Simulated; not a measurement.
# Sb2Cd2Br2Se4, r2SCAN with spin-orbit coupling: a self-consistent calculation at fixed positions

Program: an electronic-structure code (development build), plane waves with its own PAW datasets. The cell is a known structure type with other elements put in, at an estimated volume. It was generated, and needn't be a real material.

## Input

Lengths are in Å, energies in eV and positions fractional. Keys for the starting density, mixing and convergence are left out.

```yaml
crystal:
  lattice:
    - [0.0, 4.069656, 0.0]
    - [6.697177, -2.034828, 0.0]
    - [0.193751, 0.0, -9.999893]
  atoms:
    - { symbol: Sb, position: [0.28673, 0.57346, 0.31185] }
    - { symbol: Sb, position: [0.71327, 0.42654, 0.68815] }
    - { symbol: Cd, position: [0.0, 0.0, 0.0] }
    - { symbol: Cd, position: [0.0, 0.0, 0.5] }
    - { symbol: Br, position: [0.36487, 0.72974, 0.92411] }
    - { symbol: Br, position: [0.63513, 0.27026, 0.07589] }
    - { symbol: Se, position: [0.35424, 0.70848, 0.54971] }
    - { symbol: Se, position: [0.64576, 0.29152, 0.45029] }
    - { symbol: Se, position: [0.91539, 0.83078, 0.25877] }
    - { symbol: Se, position: [0.08461, 0.16922, 0.74123] }
kpoints:
  mp_grid: { grid: [5, 3, 2], shift: [0.5, 0.0, 0.5] }
magnetization:
  noncollinear: true
  spin_orbit: true
scf:
  occupations: { method: gaussian, width: 0.0456 }
hamiltonian:
  pseudopotentials: { kind: paw_fr }
  xc: r2scan
basis:
  ecutwfc: 500
```

## Result

- Free energy: -56981.0460 eV per cell, -5698.1046 eV per atom (its zero depends on the PAW datasets)
- Energy extrapolated to zero smearing: -56981.0460 eV per cell
- Valence electrons: 148
- k-points at the start of the run: 15
- Spin: spinor wavefunctions, with every site's spin moment under 0.01 μB

Electrons near each atom are the smooth valence density's integral over a sphere (radii in Å: Sb 1.40, Cd 1.40, Br 1.40, Se 1.40). The spheres may overlap, only waves up to 11 Å⁻¹ are summed, and the values aren't ionic charges.

| Atom | Electrons |
|---|---|
| Sb 1 | 12.94 |
| Sb 2 | 12.94 |
| Cd 3 | 18.52 |
| Cd 4 | 18.63 |
| Br 5 | 6.07 |
| Br 6 | 6.07 |
| Se 7 | 15.08 |
| Se 8 | 15.08 |
| Se 9 | 15.07 |
| Se 10 | 15.07 |

Long-wave Fourier components of the smooth valence density, as its integral over the cell times exp(-iG·r), in electrons:

| h k l | d, Å | Re | Im |
|---|---|---|---|
| 0 0 1 | 10.000 | -30.0 | 0.00 |
| 0 1 0 | 6.696 | 18.0 | 0.00 |
| 0 1 1 | 5.614 | 34.7 | 0.00 |
| 0 1 -1 | 5.515 | -8.09 | 0.00 |
| 0 0 2 | 5.000 | 18.0 | 0.00 |
| 0 1 2 | 4.044 | 25.0 | 0.00 |
| 0 1 -2 | 3.970 | 28.3 | 0.00 |
| 1 0 0 | 3.894 | 26.9 | 0.00 |
| 1 -1 0 | 3.894 | 26.9 | 0.00 |
| 1 0 1 | 3.635 | 12.8 | 0.00 |
| 1 -1 -1 | 3.635 | 12.8 | 0.00 |
| 1 0 -1 | 3.622 | 7.36 | 0.00 |
| 1 -1 1 | 3.622 | 7.36 | 0.00 |
| 0 2 0 | 3.348 | 1.05 | 0.00 |

This state isn't known to be the ground state.
